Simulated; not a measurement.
# Os2La2Ge2, a composed functional: a self-consistent calculation at fixed positions

Program: an electronic-structure code (development build), plane waves with its own PAW datasets. The cell is a known structure type with other elements put in, at an estimated volume. It was generated, and needn't be a real material.

## Input

Lengths are in Å, energies in eV and positions fractional. Keys for the starting density, mixing and convergence are left out.

```yaml
crystal:
  lattice:
    - [0.0, 4.164723, 0.0]
    - [5.657687, -2.082362, 0.0]
    - [-1.28892, 2.082362, -5.677049]
  atoms:
    - { symbol: Os, position: [0.19929, 0.80653, 0.40795] }
    - { symbol: Os, position: [0.80071, 0.19347, 0.59205] }
    - { symbol: La, position: [0.4405, 0.65864, 0.77764] }
    - { symbol: La, position: [0.5595, 0.34136, 0.22236] }
    - { symbol: Ge, position: [0.15497, 0.11527, 0.80533] }
    - { symbol: Ge, position: [0.84503, 0.88473, 0.19467] }
kpoints:
  mp_grid: { grid: [3, 2, 2], shift: [0, 0, 0] }
magnetization:
  spin_polarized: false
scf:
  occupations: { method: fermi_dirac }
hamiltonian:
  pseudopotentials: { kind: paw }
  xc: { preset: r2scan0, exx: 0.073 }
basis:
  ecutwfc: 500
```

## Result

The hybrid ran on the mesh above. Its free energy and density were then corrected to a 5×3×3 mesh, by adding the change that an r2SCAN run showed between the two meshes.

- Free energy: -43929.0494 eV per cell, -7321.5082 eV per atom (its zero depends on the PAW datasets)
- Valence electrons: 82
- k-points at the start of the run: 8
- Spin: not polarised

Electrons near each atom are the smooth valence density's integral over a sphere (radii in Å: Os 1.40, La 1.40, Ge 1.40). The spheres may overlap, only waves up to 11 Å⁻¹ are summed, and the values aren't ionic charges.

| Atom | Electrons |
|---|---|
| Os 1 | 14.83 |
| Os 2 | 14.83 |
| La 3 | 8.19 |
| La 4 | 8.19 |
| Ge 5 | 13.27 |
| Ge 6 | 13.27 |

Long-wave Fourier components of the smooth valence density, as its integral over the cell times exp(-iG·r), in electrons:

| h k l | d, Å | Re | Im |
|---|---|---|---|
| 0 0 1 | 5.677 | -11.6 | 0.00 |
| 0 1 0 | 5.517 | 19.2 | 0.00 |
| 0 1 -1 | 4.484 | -18.7 | 0.00 |
| 1 0 0 | 3.777 | 8.97 | 0.00 |
| 1 -1 1 | 3.777 | 8.97 | 0.00 |
| 1 -1 0 | 3.600 | 5.83 | 0.00 |
| 1 0 1 | 3.600 | 5.83 | 0.00 |
| 0 1 1 | 3.580 | 13.9 | 0.00 |
| 0 0 2 | 2.838 | -14.4 | 0.00 |
| 1 0 -1 | 2.828 | -10.3 | 0.00 |
| 1 -1 2 | 2.828 | -10.3 | 0.00 |
| 0 1 -2 | 2.788 | 3.57 | 0.00 |
| 1 1 0 | 2.787 | 20.0 | 0.00 |
| 1 -2 1 | 2.787 | 20.0 | 0.00 |

This state isn't known to be the ground state.
